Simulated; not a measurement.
# Hg2In4S8, a composed functional: a self-consistent calculation at fixed positions

Program: an electronic-structure code (development build), plane waves with its own PAW datasets. The cell is a slab in vacuum. It was generated, and needn't be a real material.

## Input

Lengths are in Å, energies in eV and positions fractional. Keys for the starting density, mixing and convergence are left out.

```yaml
crystal:
  lattice:
    - [7.584278, 0.0, 0.0]
    - [3.823923, -6.454021, 0.0]
    - [0.0, 0.0, 18.703245]
  atoms:
    - { symbol: Hg, position: [0.219156, 0.272568, 0.232733] }
    - { symbol: Hg, position: [0.598775, 0.523502, 0.306432] }
    - { symbol: In, position: [0.702841, 0.754788, 0.099412] }
    - { symbol: In, position: [0.278137, 0.755573, 0.11011] }
    - { symbol: In, position: [0.730524, 0.198891, 0.095044] }
    - { symbol: In, position: [0.879278, 0.906327, 0.263364] }
    - { symbol: S, position: [0.388477, 0.433534, 0.007515] }
    - { symbol: S, position: [0.589132, 0.049765, 0.175415] }
    - { symbol: S, position: [0.434188, 0.849259, 0.016833] }
    - { symbol: S, position: [0.878808, 0.90309, 0.048747] }
    - { symbol: S, position: [0.890542, 0.422069, 0.029272] }
    - { symbol: S, position: [0.033531, 0.026132, 0.174961] }
    - { symbol: S, position: [0.596239, 0.507985, 0.169306] }
    - { symbol: S, position: [0.070015, 0.540474, 0.169717] }
kpoints:
  mp_grid: { grid: [3, 3, 1], shift: [0.5, 0.5, 0.0] }
magnetization:
  spin_polarized: false
scf:
  occupations: { method: fermi_dirac }
  lower_state_search: "off"
hamiltonian:
  pseudopotentials: { kind: paw }
  xc: { exchange: r2scan, correlation: pbe }
basis:
  ecutwfc: 500
```

## Result

- Free energy: -57340.6628 eV per cell, -4095.7616 eV per atom (its zero depends on the PAW datasets)
- Energy extrapolated to zero smearing: -57340.4808 eV per cell
- Valence electrons: 140
- k-points at the start of the run: 5
- Spin: not polarised

Electrons near each atom are the smooth valence density's integral over a sphere (radii in Å: Hg 1.40, In 1.40, S 1.32). The spheres may overlap, only waves up to 11 Å⁻¹ are summed, and the values aren't ionic charges.

| Atom | Electrons |
|---|---|
| Hg 1 | 18.73 |
| Hg 2 | 18.50 |
| In 3 | 11.73 |
| In 4 | 11.57 |
| In 5 | 11.86 |
| In 6 | 11.37 |
| S 7 | 4.96 |
| S 8 | 5.55 |
| S 9 | 5.28 |
| S 10 | 5.70 |
| S 11 | 5.06 |
| S 12 | 5.58 |
| S 13 | 5.48 |
| S 14 | 5.59 |

Long-wave Fourier components of the smooth valence density, as its integral over the cell times exp(-iG·r), in electrons:

| h k l | d, Å | Re | Im |
|---|---|---|---|
| 0 0 1 | 18.703 | 59.2 | -97.8 |
| 0 0 2 | 9.352 | -25.9 | -49.3 |
| 1 1 0 | 6.553 | 9.69 | -0.71 |
| 1 0 0 | 6.525 | -9.32 | 15.4 |
| 0 1 0 | 6.454 | -8.78 | 4.78 |
| 0 0 3 | 6.234 | -1.47 | -1.66 |
| 1 1 1 | 6.184 | 2.39 | -0.72 |
| 1 1 -1 | 6.184 | 2.16 | 8.31 |
| 1 0 1 | 6.161 | 7.74 | 9.24 |
| 1 0 -1 | 6.161 | -9.95 | 1.54 |
| 0 1 1 | 6.101 | 4.92 | 14.2 |
| 0 1 -1 | 6.101 | 7.10 | 0.71 |
| 1 1 2 | 5.367 | 13.7 | -0.07 |
| 1 1 -2 | 5.367 | -0.86 | -3.40 |

This state isn't known to be the ground state.
